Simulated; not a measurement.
# S8Cr5K, r2SCAN: a self-consistent calculation at fixed positions

Program: an electronic-structure code (development build), plane waves with its own PAW datasets. The cell is a slab in vacuum. It was generated, and needn't be a real material.

## Input

Lengths are in Å, energies in eV and positions fractional. Keys for the starting density, mixing and convergence are left out.

```yaml
crystal:
  lattice:
    - [8.543799, 0.0, 0.0]
    - [-2.427433, 8.658995, 0.0]
    - [0.0, 0.0, 19.86114639]
  atoms:
    - { symbol: S, position: [0.805884, 0.151466, 0.47531805] }
    - { symbol: S, position: [0.18759, 0.809261, 0.46570099] }
    - { symbol: S, position: [0.148412, 0.460561, 0.51052964] }
    - { symbol: S, position: [0.827933, 0.513239, 0.42797127] }
    - { symbol: Cr, position: [0.010326, 0.979788, 0.45283134] }
    - { symbol: Cr, position: [0.988079, 0.622271, 0.53082356] }
    - { symbol: Cr, position: [0.942153, 0.24818, 0.56165688] }
    - { symbol: Cr, position: [0.66263, 0.545184, 0.50545271] }
    - { symbol: Cr, position: [0.317778, 0.3377, 0.57202873] }
    - { symbol: S, position: [0.144457, 0.06263, 0.56217743] }
    - { symbol: S, position: [0.841148, 0.824299, 0.5345544] }
    - { symbol: S, position: [0.524315, 0.276108, 0.47774347] }
    - { symbol: S, position: [0.523927, 0.612543, 0.42900097] }
    - { symbol: K, position: [0.502865, 0.958552, 0.54948915] }
kpoints:
  mp_grid: { grid: [3, 2, 1], shift: [0.5, 0.0, 0.0] }
magnetization:
  spin_polarized: false
scf:
  occupations: { method: fermi_dirac, width: 0.0343 }
  lower_state_search: "off"
hamiltonian:
  pseudopotentials: { kind: paw }
  xc: r2scan
efield:
  axis: 3
  dipole_correction: true
basis:
  ecutwfc: 500
```

## Result

- Free energy: -25691.9470 eV per cell, -1835.1391 eV per atom (its zero depends on the PAW datasets)
- Energy extrapolated to zero smearing: -25691.9086 eV per cell
- Valence electrons: 127
- k-points at the start of the run: 4
- Spin: not polarised

Electrons near each atom are the smooth valence density's integral over a sphere (radii in Å: S 1.32, Cr 1.40, K 1.40). The spheres may overlap, only waves up to 11 Å⁻¹ are summed, and the values aren't ionic charges.

| Atom | Electrons |
|---|---|
| S 1 | 5.31 |
| S 2 | 5.19 |
| S 3 | 5.32 |
| S 4 | 5.21 |
| Cr 5 | 12.96 |
| Cr 6 | 13.18 |
| Cr 7 | 13.15 |
| Cr 8 | 13.55 |
| Cr 9 | 12.85 |
| S 10 | 5.18 |
| S 11 | 5.28 |
| S 12 | 5.10 |
| S 13 | 5.18 |
| K 14 | 7.82 |

Long-wave Fourier components of the smooth valence density, as its integral over the cell times exp(-iG·r), in electrons:

| h k l | d, Å | Re | Im |
|---|---|---|---|
| 0 0 1 | 19.861 | -119 | 8.70 |
| 0 0 2 | 9.931 | 98.8 | -15.7 |
| 0 1 0 | 8.659 | -11.2 | -7.02 |
| 1 0 0 | 8.227 | 23.2 | 6.61 |
| 0 1 1 | 7.937 | 19.5 | 4.59 |
| 0 1 -1 | 7.937 | 1.73 | 6.63 |
| 1 0 1 | 7.600 | -16.5 | -5.27 |
| 1 0 -1 | 7.600 | -27.8 | -8.83 |
| 1 -1 0 | 6.978 | 17.7 | -9.81 |
| 0 0 3 | 6.620 | -70.3 | 20.0 |
| 1 -1 1 | 6.584 | -21.2 | 9.81 |
| 1 -1 -1 | 6.584 | -10.8 | 10.2 |
| 0 1 2 | 6.526 | -24.6 | 0.86 |
| 0 1 -2 | 6.526 | 5.92 | -4.41 |

This state isn't known to be the ground state.
